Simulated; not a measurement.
# O6K2TeMn, r2SCAN: a self-consistent calculation at fixed positions

Program: an electronic-structure code (development build), plane waves with its own PAW datasets. The cell is a known structure type with other elements put in, at an estimated volume. It was generated, and needn't be a real material.

## Input

Lengths are in Å, energies in eV and positions fractional. Keys for the starting density, mixing and convergence are left out.

```yaml
crystal:
  lattice:
    - [0.0, 4.09304449, 4.09304449]
    - [4.09304449, 0.0, 4.09304449]
    - [4.09304449, 4.09304449, 0.0]
  atoms:
    - { symbol: O, position: [0.7393, 0.2607, 0.2607] }
    - { symbol: O, position: [0.2607, 0.7393, 0.2607] }
    - { symbol: O, position: [0.2607, 0.7393, 0.7393] }
    - { symbol: O, position: [0.7393, 0.2607, 0.7393] }
    - { symbol: O, position: [0.2607, 0.2607, 0.7393] }
    - { symbol: O, position: [0.7393, 0.7393, 0.2607] }
    - { symbol: K, position: [0.25, 0.25, 0.25] }
    - { symbol: K, position: [0.75, 0.75, 0.75] }
    - { symbol: Te, position: [0.5, 0.5, 0.5] }
    - { symbol: Mn, position: [0.0, 0.0, 0.0] }
kpoints:
  mp_grid: { grid: [4, 4, 4], shift: [0.0, 0.0, 0.0] }
magnetization:
  spin_polarized: false
scf:
  occupations: { method: fermi_dirac }
  lower_state_search: "off"
hamiltonian:
  pseudopotentials: { kind: paw }
  xc: r2scan
basis:
  ecutwfc: 500
```

## Result

- Free energy: -17391.3891 eV per cell, -1739.1389 eV per atom (its zero depends on the PAW datasets)
- Energy extrapolated to zero smearing: -17391.2447 eV per cell
- Valence electrons: 85
- k-points at the start of the run: 8
- Spin: not polarised

Electrons near each atom are the smooth valence density's integral over a sphere (radii in Å: O 0.95, K 1.40, Te 1.40, Mn 1.40). The spheres may overlap, only waves up to 11 Å⁻¹ are summed, and the values aren't ionic charges.

| Atom | Electrons |
|---|---|
| O 1 | 5.66 |
| O 2 | 5.66 |
| O 3 | 5.66 |
| O 4 | 5.66 |
| O 5 | 5.66 |
| O 6 | 5.66 |
| K 7 | 7.88 |
| K 8 | 7.88 |
| Te 9 | 14.93 |
| Mn 10 | 14.08 |

Long-wave Fourier components of the smooth valence density, as the integral over the cell of the density times exp(-iG·r), in electrons:

| h k l | d, Å | Re | Im |
|---|---|---|---|
| 0 0 1 | 4.726 | -1.88 | 0.00 |
| 0 1 0 | 4.726 | -1.88 | 0.00 |
| 1 0 0 | 4.726 | -1.88 | 0.00 |
| 1 1 1 | 4.726 | -1.88 | 0.00 |
| 0 1 1 | 4.093 | 20.7 | 0.00 |
| 1 0 1 | 4.093 | 20.7 | 0.00 |
| 1 1 0 | 4.093 | 20.7 | 0.00 |
| 0 1 -1 | 2.894 | 19.8 | 0.00 |
| 1 0 -1 | 2.894 | 19.8 | 0.00 |
| 1 1 2 | 2.894 | 19.8 | 0.00 |
| 1 2 1 | 2.894 | 19.8 | 0.00 |
| 1 -1 0 | 2.894 | 19.8 | 0.00 |
| 2 1 1 | 2.894 | 19.8 | 0.00 |
| 0 1 2 | 2.468 | 1.82 | 0.00 |

This state isn't known to be the ground state. Spin polarisation was switched off, and a magnetic state may lie much lower.
